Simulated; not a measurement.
# GeBaP2O8, r2SCAN with spin-orbit coupling: a self-consistent calculation at fixed positions

Program: an electronic-structure code (development build), plane waves with its own PAW datasets. The cell matches entry 1563126 of the Crystallography Open Database, at 1.002 times its volume per atom.

## Input

Lengths are in Å, energies in eV and positions fractional. Keys for the starting density, mixing and convergence are left out.

```yaml
crystal:
  lattice:
    - [3.986918, 2.539996, 0.0]
    - [3.986918, -2.539996, 0.0]
    - [0.666763, 0.0, -7.692279]
  atoms:
    - { symbol: Ge, position: [0.0, 0.0, 0.0] }
    - { symbol: Ba, position: [0.0, 0.0, 0.5] }
    - { symbol: P, position: [0.36962, 0.36962, 0.80495] }
    - { symbol: P, position: [0.63038, 0.63038, 0.19505] }
    - { symbol: O, position: [0.2314, 0.2314, 0.9527] }
    - { symbol: O, position: [0.7686, 0.7686, 0.0473] }
    - { symbol: O, position: [0.3175, 0.3175, 0.6172] }
    - { symbol: O, position: [0.6825, 0.6825, 0.3828] }
    - { symbol: O, position: [0.7288, 0.2294, 0.826] }
    - { symbol: O, position: [0.7706, 0.2712, 0.174] }
    - { symbol: O, position: [0.2712, 0.7706, 0.174] }
    - { symbol: O, position: [0.2294, 0.7288, 0.826] }
kpoints:
  mp_grid: { grid: [4, 4, 3], shift: [0.0, 0.0, 0.0] }
magnetization:
  noncollinear: true
  spin_orbit: true
scf:
  occupations: { method: fermi_dirac, width: 0.0163 }
hamiltonian:
  pseudopotentials: { kind: paw_fr }
  xc: r2scan
basis:
  ecutwfc: 500
```

## Result

- Free energy: -16327.3540 eV per cell, -1360.6128 eV per atom (its zero depends on the PAW datasets)
- Energy extrapolated to zero smearing: -16327.3540 eV per cell
- Valence electrons: 82
- k-points at the start of the run: 17
- Spin: spinor wavefunctions, with every site's spin moment under 0.01 μB

Electrons near each atom are the smooth valence density's integral over a sphere (radii in Å: Ge 1.40, Ba 1.40, P 1.39, O 0.95). The spheres may overlap, only waves up to 11 Å⁻¹ are summed, and the values aren't ionic charges.

| Atom | Electrons |
|---|---|
| Ge 1 | 14.64 |
| Ba 2 | 7.32 |
| P 3 | 9.68 |
| P 4 | 9.68 |
| O 5 | 6.02 |
| O 6 | 6.02 |
| O 7 | 5.89 |
| O 8 | 5.89 |
| O 9 | 5.98 |
| O 10 | 5.98 |
| O 11 | 5.98 |
| O 12 | 5.98 |

Long-wave Fourier components of the smooth valence density, as its integral over the cell times exp(-iG·r), in electrons:

| h k l | d, Å | Re | Im |
|---|---|---|---|
| 0 0 1 | 7.692 | 20.5 | 0.00 |
| 0 1 0 | 4.280 | 9.78 | 0.00 |
| 1 0 0 | 4.280 | 9.78 | 0.00 |
| 1 1 0 | 3.972 | 18.5 | 0.00 |
| 0 0 2 | 3.846 | 9.64 | 0.00 |
| 0 1 1 | 3.816 | 21.2 | 0.00 |
| 1 0 1 | 3.816 | 21.2 | 0.00 |
| 0 1 -1 | 3.668 | -3.22 | 0.00 |
| 1 0 -1 | 3.668 | -3.22 | 0.00 |
| 1 1 1 | 3.660 | -2.99 | 0.00 |
| 1 1 -1 | 3.411 | 22.2 | 0.00 |
| 0 1 2 | 2.929 | 12.6 | 0.00 |
| 1 0 2 | 2.929 | 12.6 | 0.00 |
| 1 1 2 | 2.891 | -2.68 | 0.00 |

This state isn't known to be the ground state.
